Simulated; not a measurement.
# Nd6Tl2, PBE: a self-consistent calculation at fixed positions

Program: an electronic-structure code (development build), plane waves with its own PAW datasets. The cell is a known structure type with other elements put in, at an estimated volume. It was generated, and needn't be a real material.

## Input

Lengths are in Å, energies in eV and positions fractional. Keys for the starting density, mixing and convergence are left out.

```yaml
crystal:
  lattice:
    - [4.94671375, 0.0, 4.94671375]
    - [0.0, 4.94671375, 0.0]
    - [4.94671375, 0.0, -4.94671375]
  atoms:
    - { symbol: Nd, position: [0.25, 0.5, 0.75] }
    - { symbol: Nd, position: [0.75, 0.5, 0.25] }
    - { symbol: Nd, position: [0.0, 0.0, 0.5] }
    - { symbol: Nd, position: [0.5, 0.0, 0.0] }
    - { symbol: Nd, position: [0.25, 0.5, 0.25] }
    - { symbol: Nd, position: [0.75, 0.5, 0.75] }
    - { symbol: Tl, position: [0.0, 0.0, 0.0] }
    - { symbol: Tl, position: [0.5, 0.0, 0.5] }
kpoints:
  mp_grid: { grid: [3, 4, 3], shift: [0.5, 0.5, 0.5] }
magnetization:
  spin_polarized: true
scf:
  occupations: { method: methfessel_paxton, width: 0.0592 }
hamiltonian:
  pseudopotentials: { kind: paw }
  xc: pbe
basis:
  ecutwfc: 420
```

## Result

- Free energy: -66875.8677 eV per cell, -8359.4835 eV per atom (its zero depends on the PAW datasets)
- Energy extrapolated to zero smearing: -66875.8670 eV per cell
- Valence electrons: 110
- k-points at the start of the run: 18 (the crystal's symmetry wasn't imposed)
- Spin: collinear
- Total spin moment of the cell: about 23.7 μB

Electrons near each atom are the smooth valence density's integral over a sphere (radii in Å: Nd 1.40, Tl 1.40). The spheres may overlap, only waves up to 11 Å⁻¹ are summed, and the values aren't ionic charges. The spin moments are the program's own, from other spheres that don't overlap.

| Atom | Electrons | Spin moment, μB |
|---|---|---|
| Nd 1 | 11.64 | 3.68 |
| Nd 2 | 11.64 | 3.68 |
| Nd 3 | 11.63 | 3.71 |
| Nd 4 | 11.63 | 3.71 |
| Nd 5 | 11.63 | 3.68 |
| Nd 6 | 11.63 | 3.68 |
| Tl 7 | 11.40 | -0.07 |
| Tl 8 | 11.40 | -0.07 |

Long-wave Fourier components of the smooth valence density, as its integral over the cell times exp(-iG·r), in electrons:

| h k l | d, Å | Re | Im |
|---|---|---|---|
| 0 1 0 | 4.947 | -0.16 | 0.00 |
| 1 0 1 | 4.947 | -0.14 | 0.00 |
| 1 0 -1 | 4.947 | -0.13 | 0.00 |
| 0 0 2 | 3.498 | 0.65 | 0.00 |
| 1 1 1 | 3.498 | 0.62 | 0.00 |
| 1 1 -1 | 3.498 | 0.63 | 0.00 |
| 1 -1 1 | 3.498 | 0.62 | 0.00 |
| 1 -1 -1 | 3.498 | 0.63 | 0.00 |
| 2 0 0 | 3.498 | 0.65 | 0.00 |
| 0 1 2 | 2.856 | 49.9 | 0.00 |
| 0 1 -2 | 2.856 | 49.9 | 0.00 |
| 2 1 0 | 2.856 | 49.9 | 0.00 |
| 2 -1 0 | 2.856 | 49.9 | 0.00 |
| 0 2 0 | 2.473 | 40.7 | 0.00 |

This state isn't known to be the ground state. An open f shell has many self-consistent states, and a run often ends in a higher one.
